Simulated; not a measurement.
# CH4, PBE: a self-consistent calculation at fixed positions

Program: an electronic-structure code (development build), plane waves with its own PAW datasets. The system is an isolated atom, molecule or cluster in a periodic box.

## Input

Lengths are in Å, energies in eV and positions fractional. Keys for the starting density, mixing and convergence are left out.

```yaml
crystal:
  lattice:
    - [12.282199, 0.0, 0.0]
    - [0.0, 12.321215, 0.0]
    - [0.0, 0.0, 12.520781]
  atoms:
    - { symbol: C, position: [0.490672159, 0.483066858, 0.502876744] }
    - { symbol: H, position: [0.562991573, 0.435624585, 0.499110187] }
    - { symbol: H, position: [0.442667696, 0.470126393, 0.428681276] }
    - { symbol: H, position: [0.508207202, 0.564375415, 0.514008156] }
    - { symbol: H, position: [0.437008427, 0.458692406, 0.571318724] }
kpoints:
  mp_grid: { grid: [1, 1, 1], shift: [0.0, 0.0, 0.0] }
magnetization:
  spin_polarized: false
scf:
  occupations: { method: fermi_dirac }
  lower_state_search: "off"
hamiltonian:
  pseudopotentials: { kind: paw }
  xc: pbe
basis:
  ecutwfc: 420
```

## Result

- Free energy: -315.5973 eV per cell, -63.1195 eV per atom (its zero depends on the PAW datasets)
- Energy extrapolated to zero smearing: -315.5973 eV per cell
- Valence electrons: 8
- k-points at the start of the run: 1
- Spin: not polarised

Electrons near each atom are the smooth valence density's integral over a sphere (radii in Å: C 1.06, H 0.66). The spheres may overlap, only waves up to 11 Å⁻¹ are summed, and the values aren't ionic charges.

| Atom | Electrons |
|---|---|
| C 1 | 4.64 |
| H 2 | 0.90 |
| H 3 | 0.85 |
| H 4 | 0.94 |
| H 5 | 0.83 |

Long-wave Fourier components of the smooth valence density, as its integral over the cell times exp(-iG·r), in electrons:

| h k l | d, Å | Re | Im |
|---|---|---|---|
| 0 0 1 | 12.521 | -7.59 | 0.15 |
| 0 1 0 | 12.321 | -7.55 | -0.84 |
| 1 0 0 | 12.282 | -7.56 | -0.52 |
| 0 1 1 | 8.782 | 7.17 | 0.65 |
| 0 1 -1 | 8.782 | 7.15 | 0.92 |
| 1 0 1 | 8.768 | 7.19 | 0.30 |
| 1 0 -1 | 8.768 | 7.16 | 0.58 |
| 1 1 0 | 8.699 | 7.08 | 1.28 |
| 1 -1 0 | 8.699 | 7.19 | -0.25 |
| 1 1 1 | 7.144 | -6.74 | -1.04 |
| 1 1 -1 | 7.144 | -6.72 | -1.27 |
| 1 -1 1 | 7.144 | -6.82 | 0.41 |
| 1 -1 -1 | 7.144 | -6.81 | 0.13 |
| 0 0 2 | 6.260 | 6.49 | -0.27 |

This state isn't known to be the ground state.
